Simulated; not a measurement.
# Sm2Te2, PBE: a self-consistent calculation at fixed positions

Program: an electronic-structure code (development build), plane waves with its own PAW datasets. The cell is a known structure type with other elements put in, at an estimated volume, with no exact symmetry. It was generated, and needn't be a real material.

## Input

Lengths are in Å, energies in eV and positions fractional. Keys for the starting density, mixing and convergence are left out.

```yaml
crystal:
  lattice:
    - [7.301924, 0.006584, -0.107596]
    - [0.003292, 3.672786, 0.000346]
    - [-0.053798, 0.000346, 3.743813]
  atoms:
    - { symbol: Sm, position: [0.2978675, 0.427914, 0.45273], spin: 4.02, spin_axis: [0.0, 0.0, 1.0] }
    - { symbol: Te, position: [0.001174, 0.98837, 0.008637] }
    - { symbol: Sm, position: [0.7978675, 0.427914, 0.45273], spin: 4.02, spin_axis: [0.86603, 0.0, 0.5] }
    - { symbol: Te, position: [0.501174, 0.98837, 0.008637] }
kpoints:
  mp_grid: { grid: [3, 5, 5], shift: [0.5, 0.5, 0.5] }
magnetization:
  noncollinear: true
  spin_orbit: false
scf:
  occupations: { method: methfessel_paxton, width: 0.0931 }
hamiltonian:
  pseudopotentials: { kind: paw }
  xc: pbe
basis:
  ecutwfc: 420
```

## Result

The moments were held by a constraint that the input above leaves out: spin_locking {"lock_directions": true}.

- Free energy: -30452.9974 eV per cell, -7613.2494 eV per atom (its zero depends on the PAW datasets)
- Energy extrapolated to zero smearing: -30452.9983 eV per cell
- Valence electrons: 64
- k-points at the start of the run: 38
- Spin: spinor wavefunctions
- Total spin moment of the cell: about (5.2, 0.0, 9.0) μB

Electrons near each atom are the smooth valence density's integral over a sphere (radii in Å: Sm 1.40, Te 1.40). The spheres may overlap, only waves up to 11 Å⁻¹ are summed, and the values aren't ionic charges. The spin moments are the program's own, under a smooth weight round each atom that overlaps its neighbours', so an atom can show some of a neighbour's spin and they needn't add up to the total.

| Atom | Electrons | Spin moment (x, y, z), μB |
|---|---|---|
| Sm 1 | 13.95 | 0.01, 0.00, 5.37 |
| Te 2 | 14.39 | -0.02, 0.00, -0.03 |
| Sm 3 | 13.95 | 4.65, 0.00, 2.69 |
| Te 4 | 14.39 | -0.02, 0.00, -0.03 |

Long-wave Fourier components of the smooth valence density, as the integral over the cell of the density times exp(-iG·r), in electrons:

| h k l | d, Å | Re | Im |
|---|---|---|---|
| 0 0 1 | 3.743 | 2.24 | -7.46 |
| 0 1 0 | 3.673 | 3.41 | -7.55 |
| 2 0 0 | 3.650 | 5.01 | 11.5 |
| 2 0 -1 | 2.652 | 26.3 | -11.4 |
| 0 1 1 | 2.622 | 27.6 | 10.7 |
| 0 1 -1 | 2.621 | 31.4 | 4.46 |
| 2 1 0 | 2.591 | 31.2 | -1.27 |
| 2 -1 0 | 2.587 | 23.6 | -14.4 |
| 2 0 1 | 2.576 | 30.4 | -5.59 |
| 2 1 -1 | 2.151 | 2.42 | 6.48 |
| 2 -1 -1 | 2.149 | 10.4 | 11.0 |
| 2 1 1 | 2.110 | 1.51 | -1.60 |
| 2 -1 1 | 2.107 | 4.33 | 5.97 |
| 0 0 2 | 1.871 | 18.3 | 3.93 |

An open f shell has many self-consistent states, and a run often ends in a higher one.
